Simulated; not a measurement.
# Sr4Zn4Sn6, PBE: a self-consistent calculation at fixed positions

Program: an electronic-structure code (development build), plane waves with its own PAW datasets. The cell is a known structure type with other elements put in, at an estimated volume. It was generated, and needn't be a real material.

## Input

Lengths are in Å, energies in eV and positions fractional. Keys for the starting density, mixing and convergence are left out.

```yaml
crystal:
  lattice:
    - [0.0, 4.450083, 0.0]
    - [8.437192, -2.225041, 0.0]
    - [-1.075581, 2.225041, -10.032255]
  atoms:
    - { symbol: Sr, position: [0.26694, 0.86979, 0.33591] }
    - { symbol: Sr, position: [0.73306, 0.13021, 0.66409] }
    - { symbol: Sr, position: [0.39248, 0.73675, 0.95179] }
    - { symbol: Sr, position: [0.60752, 0.26325, 0.04821] }
    - { symbol: Zn, position: [0.03802, 0.76172, 0.68568] }
    - { symbol: Zn, position: [0.96198, 0.23828, 0.31432] }
    - { symbol: Zn, position: [0.4113, 0.4737, 0.6511] }
    - { symbol: Zn, position: [0.5887, 0.5263, 0.3489] }
    - { symbol: Sn, position: [0.07517, 0.02567, 0.87533] }
    - { symbol: Sn, position: [0.92483, 0.97433, 0.12467] }
    - { symbol: Sn, position: [0.15194, 0.50662, 0.20274] }
    - { symbol: Sn, position: [0.84806, 0.49338, 0.79726] }
    - { symbol: Sn, position: [0.3892, 0.23654, 0.45814] }
    - { symbol: Sn, position: [0.6108, 0.76346, 0.54186] }
kpoints:
  mp_grid: { grid: [4, 2, 2], shift: [0.0, 0.5, 0.0] }
magnetization:
  spin_polarized: false
scf:
  occupations: { method: fermi_dirac }
  lower_state_search: "off"
hamiltonian:
  pseudopotentials: { kind: paw }
  xc: pbe
basis:
  ecutwfc: 420
```

## Result

- Free energy: -63601.8102 eV per cell, -4542.9864 eV per atom (its zero depends on the PAW datasets)
- Energy extrapolated to zero smearing: -63601.6805 eV per cell
- Valence electrons: 172
- k-points at the start of the run: 8
- Spin: not polarised

Electrons near each atom are the smooth valence density's integral over a sphere (radii in Å: Sr 1.40, Zn 1.40, Sn 1.40). The spheres may overlap, only waves up to 11 Å⁻¹ are summed, and the values aren't ionic charges.

| Atom | Electrons |
|---|---|
| Sr 1 | 8.12 |
| Sr 2 | 8.12 |
| Sr 3 | 8.06 |
| Sr 4 | 8.06 |
| Zn 5 | 11.31 |
| Zn 6 | 11.31 |
| Zn 7 | 11.28 |
| Zn 8 | 11.28 |
| Sn 9 | 12.42 |
| Sn 10 | 12.42 |
| Sn 11 | 12.40 |
| Sn 12 | 12.40 |
| Sn 13 | 12.41 |
| Sn 14 | 12.41 |

Long-wave Fourier components of the smooth valence density, as its integral over the cell times exp(-iG·r), in electrons:

| h k l | d, Å | Re | Im |
|---|---|---|---|
| 0 0 1 | 10.032 | -13.5 | 0.00 |
| 0 1 0 | 8.389 | -8.31 | 0.00 |
| 0 1 -1 | 6.802 | 27.5 | 0.00 |
| 0 1 1 | 6.122 | -1.44 | 0.00 |
| 0 0 2 | 5.016 | -15.1 | 0.00 |
| 0 1 -2 | 4.523 | 9.76 | 0.00 |
| 1 0 0 | 4.230 | 5.73 | 0.00 |
| 1 -1 1 | 4.230 | 5.73 | 0.00 |
| 0 2 0 | 4.195 | 5.73 | 0.00 |
| 1 0 1 | 4.182 | 16.6 | 0.00 |
| 1 -1 0 | 4.182 | 16.6 | 0.00 |
| 0 1 2 | 4.116 | 28.7 | 0.00 |
| 0 2 -1 | 4.026 | 19.0 | 0.00 |
| 0 2 1 | 3.731 | 28.3 | 0.00 |

This state isn't known to be the ground state.
